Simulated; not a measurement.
# SrBiIn2Mg, r2SCAN: a self-consistent calculation at fixed positions

Program: an electronic-structure code (development build), plane waves with its own PAW datasets. The cell is a crystal's, with a point defect. It was generated, and needn't be a real material.

## Input

Lengths are in Å, energies in eV and positions fractional. Keys for the starting density, mixing and convergence are left out.

```yaml
crystal:
  lattice:
    - [-0.113674, 4.973935, 0.185259]
    - [4.698758, -0.113674, 0.0049]
    - [2.285945, 2.180676, -6.137138]
  atoms:
    - { symbol: Sr, position: [0.003979, 0.025065, 0.992435] }
    - { symbol: Bi, position: [0.607929, 0.635881, 0.756775] }
    - { symbol: In, position: [0.388305, 0.402626, 0.226458] }
    - { symbol: In, position: [0.734938, 0.280229, 0.499184] }
    - { symbol: Mg, position: [0.236877, 0.733967, 0.487017] }
kpoints:
  mp_grid: { grid: [4, 4, 3], shift: [0.0, 0.0, 0.0] }
magnetization:
  spin_polarized: false
scf:
  occupations: { method: fermi_dirac, width: 0.1032 }
  lower_state_search: "off"
hamiltonian:
  pseudopotentials: { kind: paw }
  xc: r2scan
basis:
  ecutwfc: 500
```

## Result

- Free energy: -29117.6706 eV per cell, -5823.5341 eV per atom (its zero depends on the PAW datasets)
- Energy extrapolated to zero smearing: -29117.6241 eV per cell
- Valence electrons: 61
- k-points at the start of the run: 26
- Spin: not polarised

Electrons near each atom are the smooth valence density's integral over a sphere (radii in Å: Sr 1.40, Bi 1.40, In 1.40, Mg 1.40). The spheres may overlap, only waves up to 11 Å⁻¹ are summed, and the values aren't ionic charges.

| Atom | Electrons |
|---|---|
| Sr 1 | 7.96 |
| Bi 2 | 13.03 |
| In 3 | 11.57 |
| In 4 | 11.54 |
| Mg 5 | 8.89 |

Long-wave Fourier components of the smooth valence density, as its integral over the cell times exp(-iG·r), in electrons:

| h k l | d, Å | Re | Im |
|---|---|---|---|
| 0 0 1 | 6.219 | -10.1 | 1.07 |
| 1 0 0 | 4.733 | -10.1 | 2.11 |
| 1 0 1 | 4.488 | -8.59 | -3.30 |
| 0 1 0 | 4.399 | -11.5 | -0.02 |
| 0 1 1 | 4.386 | -5.51 | 1.28 |
| 1 -1 0 | 3.492 | 7.13 | 0.86 |
| 1 1 1 | 3.332 | 6.67 | -2.80 |
| 1 0 -1 | 3.309 | 15.4 | -1.15 |
| 0 1 -1 | 3.115 | 15.8 | -1.74 |
| 1 -1 -1 | 3.113 | 21.6 | 1.54 |
| 0 0 2 | 3.109 | 3.82 | 0.13 |
| 0 1 2 | 3.100 | 11.1 | -1.61 |
| 1 0 2 | 3.066 | 15.6 | 1.96 |
| 1 1 0 | 3.007 | 21.2 | -0.92 |

This state isn't known to be the ground state.
